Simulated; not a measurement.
# Si4Ir4Er4, PBE: a self-consistent calculation at fixed positions

Program: an electronic-structure code (development build), plane waves with its own PAW datasets. The cell is strained, with displaced atoms. It was generated, and needn't be a real material.

## Input

Lengths are in Å, energies in eV and positions fractional. Keys for the starting density, mixing and convergence are left out.

```yaml
crystal:
  lattice:
    - [6.415024, -0.001183, 0.061135]
    - [-0.000731, 4.092022, 0.024824]
    - [0.067576, 0.04443, 7.129828]
  atoms:
    - { symbol: Si, position: [0.249773, 0.245275, 0.379604] }
    - { symbol: Si, position: [0.242975, 0.762288, 0.868957] }
    - { symbol: Si, position: [0.751912, 0.241499, 0.12112] }
    - { symbol: Si, position: [0.746524, 0.747803, 0.624576] }
    - { symbol: Ir, position: [0.14017, 0.242331, 0.075172] }
    - { symbol: Ir, position: [0.34178, 0.763865, 0.572765] }
    - { symbol: Ir, position: [0.653699, 0.261866, 0.420115] }
    - { symbol: Ir, position: [0.845628, 0.757516, 0.930587] }
    - { symbol: Er, position: [0.011136, 0.243918, 0.672498] }
    - { symbol: Er, position: [0.492807, 0.756436, 0.18772] }
    - { symbol: Er, position: [0.503663, 0.242544, 0.816922] }
    - { symbol: Er, position: [0.983897, 0.754876, 0.312466] }
kpoints:
  mp_grid: { grid: [3, 5, 3], shift: [0.5, 0.5, 0.0] }
magnetization:
  spin_polarized: false
scf:
  occupations: { method: fermi_dirac }
  lower_state_search: "off"
hamiltonian:
  pseudopotentials: { kind: paw }
  xc: pbe
basis:
  ecutwfc: 420
```

## Result

- Free energy: -98635.8475 eV per cell, -8219.6540 eV per atom (its zero depends on the PAW datasets)
- Energy extrapolated to zero smearing: -98634.8585 eV per cell
- Valence electrons: 172
- k-points at the start of the run: 23
- Spin: not polarised

Electrons near each atom are the smooth valence density's integral over a sphere (radii in Å: Si 1.40, Ir 1.40, Er 1.40). The spheres may overlap, only waves up to 11 Å⁻¹ are summed, and the values aren't ionic charges.

| Atom | Electrons |
|---|---|
| Si 1 | 4.06 |
| Si 2 | 4.12 |
| Si 3 | 4.22 |
| Si 4 | 3.98 |
| Ir 5 | 16.28 |
| Ir 6 | 16.35 |
| Ir 7 | 16.32 |
| Ir 8 | 16.30 |
| Er 9 | 20.43 |
| Er 10 | 20.41 |
| Er 11 | 20.39 |
| Er 12 | 20.44 |

Long-wave Fourier components of the smooth valence density, as its integral over the cell times exp(-iG·r), in electrons:

| h k l | d, Å | Re | Im |
|---|---|---|---|
| 0 0 1 | 7.128 | -0.98 | -1.95 |
| 1 0 0 | 6.414 | 1.32 | 0.75 |
| 1 0 1 | 4.814 | 1.05 | 0.45 |
| 1 0 -1 | 4.724 | -4.38 | 1.88 |
| 0 1 0 | 4.092 | 4.39 | -0.01 |
| 0 1 1 | 3.568 | 34.3 | 1.86 |
| 0 0 2 | 3.564 | -15.3 | -1.23 |
| 0 1 -1 | 3.530 | -32.1 | -0.14 |
| 1 -1 0 | 3.450 | 1.24 | -1.08 |
| 1 1 0 | 3.449 | -0.65 | -2.18 |
| 2 0 0 | 3.207 | 40.9 | 0.68 |
| 1 0 2 | 3.141 | -22.3 | -3.81 |
| 1 1 1 | 3.130 | -26.4 | 1.84 |
| 1 -1 -1 | 3.106 | 24.2 | 0.62 |

This state isn't known to be the ground state.
